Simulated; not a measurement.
# Au2SrSi2, r2SCAN: a self-consistent calculation at fixed positions

Program: an electronic-structure code (development build), plane waves with its own PAW datasets. The cell is disordered. It was generated, and needn't be a real material.

## Input

Lengths are in Å, energies in eV and positions fractional. Keys for the starting density, mixing and convergence are left out.

```yaml
crystal:
  lattice:
    - [5.678983, 0.005997, 0.709699]
    - [0.37261, 4.067951, -0.286311]
    - [-0.980378, 1.096133, 4.185801]
  atoms:
    - { symbol: Au, position: [0.257527, 0.967869, 0.152728] }
    - { symbol: Au, position: [0.183428, 0.334694, 0.600682] }
    - { symbol: Sr, position: [0.854625, 0.551584, 0.036236] }
    - { symbol: Si, position: [0.424032, 0.790977, 0.693902] }
    - { symbol: Si, position: [0.617822, 0.271756, 0.545927] }
kpoints:
  mp_grid: { grid: [3, 5, 4], shift: [0.0, 0.0, 0.0] }
magnetization:
  spin_polarized: false
scf:
  occupations: { method: cold, width: 0.2197 }
  lower_state_search: "off"
hamiltonian:
  pseudopotentials: { kind: paw }
  xc: r2scan
basis:
  ecutwfc: 500
```

## Result

- Free energy: -31159.5471 eV per cell, -6231.9094 eV per atom (its zero depends on the PAW datasets)
- Energy extrapolated to zero smearing: -31159.5512 eV per cell
- Valence electrons: 56
- k-points at the start of the run: 31
- Spin: not polarised

Electrons near each atom are the smooth valence density's integral over a sphere (radii in Å: Au 1.40, Sr 1.40, Si 1.40). The spheres may overlap, only waves up to 11 Å⁻¹ are summed, and the values aren't ionic charges.

| Atom | Electrons |
|---|---|
| Au 1 | 18.07 |
| Au 2 | 18.16 |
| Sr 3 | 8.23 |
| Si 4 | 3.79 |
| Si 5 | 3.40 |

Long-wave Fourier components of the smooth valence density, as the integral over the cell of the density times exp(-iG·r), in electrons:

| h k l | d, Å | Re | Im |
|---|---|---|---|
| 1 0 0 | 5.664 | 6.03 | -24.7 |
| 0 0 1 | 4.350 | 0.13 | -2.22 |
| 0 1 0 | 4.022 | 1.07 | -7.59 |
| 1 0 -1 | 3.663 | 2.69 | 4.48 |
| 1 1 0 | 3.447 | -13.9 | -15.0 |
| 1 0 1 | 3.270 | -2.45 | 6.64 |
| 0 1 1 | 3.239 | 15.4 | 0.10 |
| 1 -1 0 | 3.134 | 0.93 | -6.62 |
| 2 0 0 | 2.832 | -19.0 | -3.41 |
| 1 -1 -1 | 2.819 | 8.06 | -22.6 |
| 1 1 1 | 2.804 | -3.91 | -16.5 |
| 0 1 -1 | 2.732 | -0.34 | 21.2 |
| 1 1 -1 | 2.610 | 14.4 | -2.59 |
| 2 0 -1 | 2.512 | -6.91 | 5.55 |

This state isn't known to be the ground state.
